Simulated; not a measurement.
# Tl4Se4, a composed functional: a self-consistent calculation at fixed positions

Program: an electronic-structure code (development build), plane waves with its own PAW datasets. The cell is strained, with displaced atoms. It was generated, and needn't be a real material.

## Input

Lengths are in Å, energies in eV and positions fractional. Keys for the starting density, mixing and convergence are left out.

```yaml
crystal:
  lattice:
    - [-4.184823, 4.018734, 3.426963]
    - [4.158611, -4.220541, 3.628981]
    - [3.992355, 4.028073, -3.659137]
  atoms:
    - { symbol: Tl, position: [0.243221, 0.274272, 0.987474] }
    - { symbol: Tl, position: [0.792433, 0.740877, 0.000193] }
    - { symbol: Tl, position: [0.703545, 0.144617, 0.406913] }
    - { symbol: Tl, position: [0.260816, 0.741509, 0.477608] }
    - { symbol: Se, position: [0.669634, 0.090987, 0.786149] }
    - { symbol: Se, position: [0.186104, 0.313084, 0.523262] }
    - { symbol: Se, position: [0.32231, 0.875862, 0.17714] }
    - { symbol: Se, position: [0.86625, 0.741265, 0.548678] }
kpoints:
  mp_grid: { grid: [4, 4, 3], shift: [0.0, 0.0, 0.5] }
magnetization:
  spin_polarized: false
scf:
  occupations: { method: cold, width: 0.1659 }
  lower_state_search: "off"
hamiltonian:
  pseudopotentials: { kind: paw }
  xc:
    exchange: { pbe: { weight: 1.0, kappa: 0.901, mu: 0.2008 } }
    correlation: pbesol
total_charge: -1
basis:
  ecutwfc: 420
```

## Result

- Free energy: -67582.9628 eV per cell, -8447.8704 eV per atom (its zero depends on the PAW datasets)
- Energy extrapolated to zero smearing: -67582.9582 eV per cell
- Valence electrons: 117
- k-points at the start of the run: 26
- Spin: not polarised

Electrons near each atom are the smooth valence density's integral over a sphere (radii in Å: Tl 1.40, Se 1.40). The spheres may overlap, only waves up to 11 Å⁻¹ are summed, and the values aren't ionic charges.

| Atom | Electrons |
|---|---|
| Tl 1 | 11.23 |
| Tl 2 | 11.22 |
| Tl 3 | 11.87 |
| Tl 4 | 11.58 |
| Se 5 | 15.26 |
| Se 6 | 14.96 |
| Se 7 | 15.81 |
| Se 8 | 14.91 |

Long-wave Fourier components of the smooth valence density, as its integral over the cell times exp(-iG·r), in electrons:

| h k l | d, Å | Re | Im |
|---|---|---|---|
| 1 -1 0 | 5.860 | -5.85 | 5.98 |
| 0 0 1 | 5.586 | -16.3 | 1.03 |
| 0 1 -1 | 5.455 | -5.40 | 0.64 |
| 1 0 -1 | 5.354 | 7.36 | -2.64 |
| 0 1 0 | 5.304 | 19.1 | 5.63 |
| 1 0 0 | 5.151 | 1.45 | -3.51 |
| 1 -1 -1 | 4.072 | 14.0 | -16.1 |
| 1 -1 1 | 4.015 | 0.85 | 4.53 |
| 1 1 -1 | 3.523 | 15.8 | -0.69 |
| 1 -2 1 | 3.323 | 15.8 | -1.78 |
| 1 -2 0 | 3.303 | -52.0 | 4.25 |
| 2 -1 -1 | 3.255 | -35.3 | -0.34 |
| 0 1 -2 | 3.231 | -35.5 | 1.62 |
| 1 0 -2 | 3.224 | 33.3 | -4.14 |

This state isn't known to be the ground state.
